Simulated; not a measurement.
# Sr2V2O6, r2SCAN +U: a self-consistent calculation at fixed positions

Program: an electronic-structure code (development build), plane waves with its own PAW datasets. The cell matches entry 1512119 of the Crystallography Open Database, at 1.027 times its volume per atom.

## Input

Lengths are in Å, energies in eV and positions fractional. Keys for the starting density, mixing and convergence are left out.

```yaml
crystal:
  lattice:
    - [7.74909559, 0.0, 0.0]
    - [0.0, 3.87454779, 0.0]
    - [0.0, 0.0, 3.87454779]
  atoms:
    - { symbol: Sr, position: [0.25, 0.5, 0.5] }
    - { symbol: Sr, position: [0.75, 0.5, 0.5] }
    - { symbol: V, position: [0.0, 0.0, 0.0], spin: 2.0 }
    - { symbol: V, position: [0.5, 0.0, 0.0], spin: 2.0 }
    - { symbol: O, position: [0.25, 0.0, 0.0] }
    - { symbol: O, position: [0.75, 0.0, 0.0] }
    - { symbol: O, position: [0.0, 0.5, 0.0] }
    - { symbol: O, position: [0.5, 0.5, 0.0] }
    - { symbol: O, position: [0.0, 0.0, 0.5] }
    - { symbol: O, position: [0.5, 0.0, 0.5] }
kpoints:
  mp_grid: { grid: [3, 5, 5], shift: [0.0, 0.5, 0.5] }
magnetization:
  spin_polarized: true
scf:
  occupations: { method: fermi_dirac, width: 0.0451 }
hamiltonian:
  pseudopotentials: { kind: paw }
  xc: r2scan
  hubbard:
    projectors: all-electron-ortho-atomic
    sites: [{ species: V, l: d, u: 4.14, j: 0.7 }]
basis:
  ecutwfc: 500
```

## Result

- Free energy: -16364.5906 eV per cell, -1636.4591 eV per atom (its zero depends on the PAW datasets)
- Energy extrapolated to zero smearing: -16364.5906 eV per cell
- Valence electrons: 82
- k-points at the start of the run: 38 (the crystal's symmetry wasn't imposed)
- Spin: collinear
- Total spin moment of the cell: about 2.0 μB

Electrons near each atom are the smooth valence density's integral over a sphere (radii in Å: Sr 1.40, V 1.40, O 0.95). The spheres may overlap, only waves up to 11 Å⁻¹ are summed, and the values aren't ionic charges. The spin moments are the program's own, from other spheres that don't overlap.

| Atom | Electrons | Spin moment, μB |
|---|---|---|
| Sr 1 | 8.05 | 0.00 |
| Sr 2 | 8.05 | 0.00 |
| V 3 | 13.20 | 0.84 |
| V 4 | 13.20 | 0.84 |
| O 5 | 5.78 | -0.01 |
| O 6 | 5.78 | -0.01 |
| O 7 | 5.78 | -0.02 |
| O 8 | 5.78 | -0.02 |
| O 9 | 5.78 | -0.02 |
| O 10 | 5.78 | -0.02 |

Long-wave Fourier components of the smooth valence density, as its integral over the cell times exp(-iG·r), in electrons:

| h k l | d, Å | Re | Im |
|---|---|---|---|
| 2 0 0 | 3.874 | 17.1 | 0.00 |
| 0 0 1 | 3.874 | 17.2 | 0.00 |
| 0 1 0 | 3.874 | 17.2 | 0.00 |
| 2 0 1 | 2.740 | 14.8 | 0.00 |
| 2 0 -1 | 2.740 | 14.8 | 0.00 |
| 2 1 0 | 2.740 | 14.8 | 0.00 |
| 2 -1 0 | 2.740 | 14.8 | 0.00 |
| 0 1 1 | 2.740 | 14.9 | 0.00 |
| 0 1 -1 | 2.740 | 14.9 | 0.00 |
| 1 1 1 | 2.583 | -0.11 | 0.00 |
| 1 1 -1 | 2.583 | 0.11 | 0.00 |
| 1 -1 1 | 2.583 | 0.11 | 0.00 |
| 1 -1 -1 | 2.583 | -0.11 | 0.00 |
| 2 1 1 | 2.237 | -14.4 | 0.00 |

This state isn't known to be the ground state.
